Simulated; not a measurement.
# Pt8Sb8Mn7, r2SCAN: a self-consistent calculation at fixed positions

Program: an electronic-structure code (development build), plane waves with its own PAW datasets. The cell is a crystal's, with a point defect. It was generated, and needn't be a real material.

## Input

Lengths are in Å, energies in eV and positions fractional. Keys for the starting density, mixing and convergence are left out.

```yaml
crystal:
  lattice:
    - [-2.988842, 5.987358, 2.957992]
    - [6.058016, 0.026891, 5.942533]
    - [3.034028, 6.005653, -2.949396]
  atoms:
    - { symbol: Pt, position: [0.125478, 0.26236, 0.130647] }
    - { symbol: Pt, position: [0.136855, 0.741152, 0.106787] }
    - { symbol: Pt, position: [0.620048, 0.736106, 0.626708] }
    - { symbol: Pt, position: [0.613569, 0.002565, 0.126652] }
    - { symbol: Pt, position: [0.625768, 0.250822, 0.608576] }
    - { symbol: Pt, position: [0.611795, 0.517656, 0.128732] }
    - { symbol: Pt, position: [0.120564, 0.504368, 0.61959] }
    - { symbol: Pt, position: [0.10952, 0.992974, 0.648741] }
    - { symbol: Sb, position: [0.991431, 0.006931, 0.993247] }
    - { symbol: Sb, position: [0.029468, 0.497533, 0.981833] }
    - { symbol: Sb, position: [0.505514, 0.51821, 0.499143] }
    - { symbol: Sb, position: [0.491346, 0.738922, 0.008819] }
    - { symbol: Sb, position: [0.493685, 0.005097, 0.50752] }
    - { symbol: Sb, position: [0.500283, 0.247784, 0.988439] }
    - { symbol: Sb, position: [0.991413, 0.246701, 0.511384] }
    - { symbol: Sb, position: [0.989128, 0.74873, 0.51334] }
    - { symbol: Mn, position: [0.25577, 0.495505, 0.269531] }
    - { symbol: Mn, position: [0.247099, 0.001734, 0.239726] }
    - { symbol: Mn, position: [0.763412, 0.764361, 0.257646] }
    - { symbol: Mn, position: [0.773894, 0.24281, 0.238691] }
    - { symbol: Mn, position: [0.751608, 0.488889, 0.745776] }
    - { symbol: Mn, position: [0.232059, 0.249806, 0.75511] }
    - { symbol: Mn, position: [0.251908, 0.749746, 0.74538] }
kpoints:
  mp_grid: { grid: [3, 2, 3], shift: [0.0, 0.0, 0.0] }
magnetization:
  spin_polarized: false
scf:
  occupations: { method: fermi_dirac }
  lower_state_search: "off"
hamiltonian:
  pseudopotentials: { kind: paw }
  xc: r2scan
basis:
  ecutwfc: 500
```

## Result

- Free energy: -179605.5259 eV per cell, -7808.9359 eV per atom (its zero depends on the PAW datasets)
- Energy extrapolated to zero smearing: -179604.8014 eV per cell
- Valence electrons: 369
- k-points at the start of the run: 10
- Spin: not polarised

Electrons near each atom are the smooth valence density's integral over a sphere (radii in Å: Pt 1.40, Sb 1.40, Mn 1.40). The spheres may overlap, only waves up to 11 Å⁻¹ are summed, and the values aren't ionic charges.

| Atom | Electrons |
|---|---|
| Pt 1 | 17.49 |
| Pt 2 | 17.43 |
| Pt 3 | 17.49 |
| Pt 4 | 17.33 |
| Pt 5 | 17.39 |
| Pt 6 | 17.41 |
| Pt 7 | 17.54 |
| Pt 8 | 17.43 |
| Sb 9 | 13.41 |
| Sb 10 | 13.44 |
| Sb 11 | 13.47 |
| Sb 12 | 13.53 |
| Sb 13 | 13.28 |
| Sb 14 | 13.30 |
| Sb 15 | 13.36 |
| Sb 16 | 13.36 |
| Mn 17 | 14.66 |
| Mn 18 | 14.39 |
| Mn 19 | 14.46 |
| Mn 20 | 14.50 |
| Mn 21 | 14.54 |
| Mn 22 | 14.51 |
| Mn 23 | 14.65 |

Long-wave Fourier components of the smooth valence density, as its integral over the cell times exp(-iG·r), in electrons:

| h k l | d, Å | Re | Im |
|---|---|---|---|
| 0 1 0 | 8.484 | -16.4 | 1.46 |
| 0 0 1 | 6.913 | 0.04 | -8.04 |
| 1 0 0 | 6.886 | 2.67 | -16.2 |
| 1 0 1 | 5.996 | 13.2 | -1.34 |
| 0 1 1 | 5.411 | 2.97 | -13.8 |
| 1 -1 0 | 5.378 | 0.26 | -2.15 |
| 1 1 0 | 5.315 | 3.93 | -13.3 |
| 0 1 -1 | 5.309 | 4.54 | 11.8 |
| 1 1 1 | 4.911 | 14.9 | 4.12 |
| 1 -1 1 | 4.882 | 18.2 | 1.09 |
| 0 2 0 | 4.242 | -12.3 | -7.93 |
| 1 0 -1 | 4.217 | -11.9 | -13.2 |
| 1 -1 -1 | 3.806 | -18.4 | 4.38 |
| 1 1 -1 | 3.748 | -11.6 | -2.90 |

This state isn't known to be the ground state.
